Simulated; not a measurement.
# Nb2S2P, a composed functional: a self-consistent calculation at fixed positions

Program: an electronic-structure code (development build), plane waves with its own PAW datasets. The cell is a known structure type with other elements put in, at an estimated volume. It was generated, and needn't be a real material.

## Input

Lengths are in Å, energies in eV and positions fractional. Keys for the starting density, mixing and convergence are left out.

```yaml
crystal:
  lattice:
    - [1.69892454, 2.94261669, 0.0]
    - [-1.69892454, 2.94261669, 0.0]
    - [0.0, -1.96174413, 8.80942829]
  atoms:
    - { symbol: Nb, position: [0.374, 0.374, 0.122] }
    - { symbol: Nb, position: [0.626, 0.626, 0.878] }
    - { symbol: S, position: [0.23, 0.23, 0.69] }
    - { symbol: S, position: [0.77, 0.77, 0.31] }
    - { symbol: P, position: [0.0, 0.0, 0.0] }
kpoints:
  mp_grid: { grid: [6, 6, 2], shift: [0.0, 0.0, 0.0] }
magnetization:
  spin_polarized: false
scf:
  occupations: { method: fermi_dirac }
  lower_state_search: "off"
hamiltonian:
  pseudopotentials: { kind: paw }
  xc: { exchange: { pbe: 0.46, rpbe: 0.54 }, correlation: pbe }
basis:
  ecutwfc: 420
```

## Result

- Free energy: -11678.9223 eV per cell, -2335.7845 eV per atom (its zero depends on the PAW datasets)
- Energy extrapolated to zero smearing: -11678.8707 eV per cell
- Valence electrons: 43
- k-points at the start of the run: 26
- Spin: not polarised

Electrons near each atom are the smooth valence density's integral over a sphere (radii in Å: Nb 1.40, S 1.32, P 1.39). The spheres may overlap, only waves up to 11 Å⁻¹ are summed, and the values aren't ionic charges.

| Atom | Electrons |
|---|---|
| Nb 1 | 12.07 |
| Nb 2 | 12.07 |
| S 3 | 5.29 |
| S 4 | 5.29 |
| P 5 | 6.48 |

Long-wave Fourier components of the smooth valence density, as its integral over the cell times exp(-iG·r), in electrons:

| h k l | d, Å | Re | Im |
|---|---|---|---|
| 0 0 1 | 8.809 | 17.5 | 0.00 |
| 0 0 2 | 4.405 | -1.96 | 0.00 |
| 0 0 3 | 2.937 | -2.43 | 0.00 |
| 0 1 0 | 2.925 | -6.92 | 0.00 |
| 1 0 0 | 2.925 | -6.92 | 0.00 |
| 1 1 -1 | 2.925 | -6.92 | 0.00 |
| 0 1 -1 | 2.872 | -3.19 | 0.00 |
| 1 0 -1 | 2.872 | -3.19 | 0.00 |
| 1 1 0 | 2.872 | -3.19 | 0.00 |
| 0 1 1 | 2.688 | -6.77 | 0.00 |
| 1 0 1 | 2.688 | -6.77 | 0.00 |
| 1 1 -2 | 2.688 | -6.77 | 0.00 |
| 0 1 -2 | 2.571 | 11.1 | 0.00 |
| 1 1 1 | 2.571 | 11.1 | 0.00 |

This state isn't known to be the ground state.
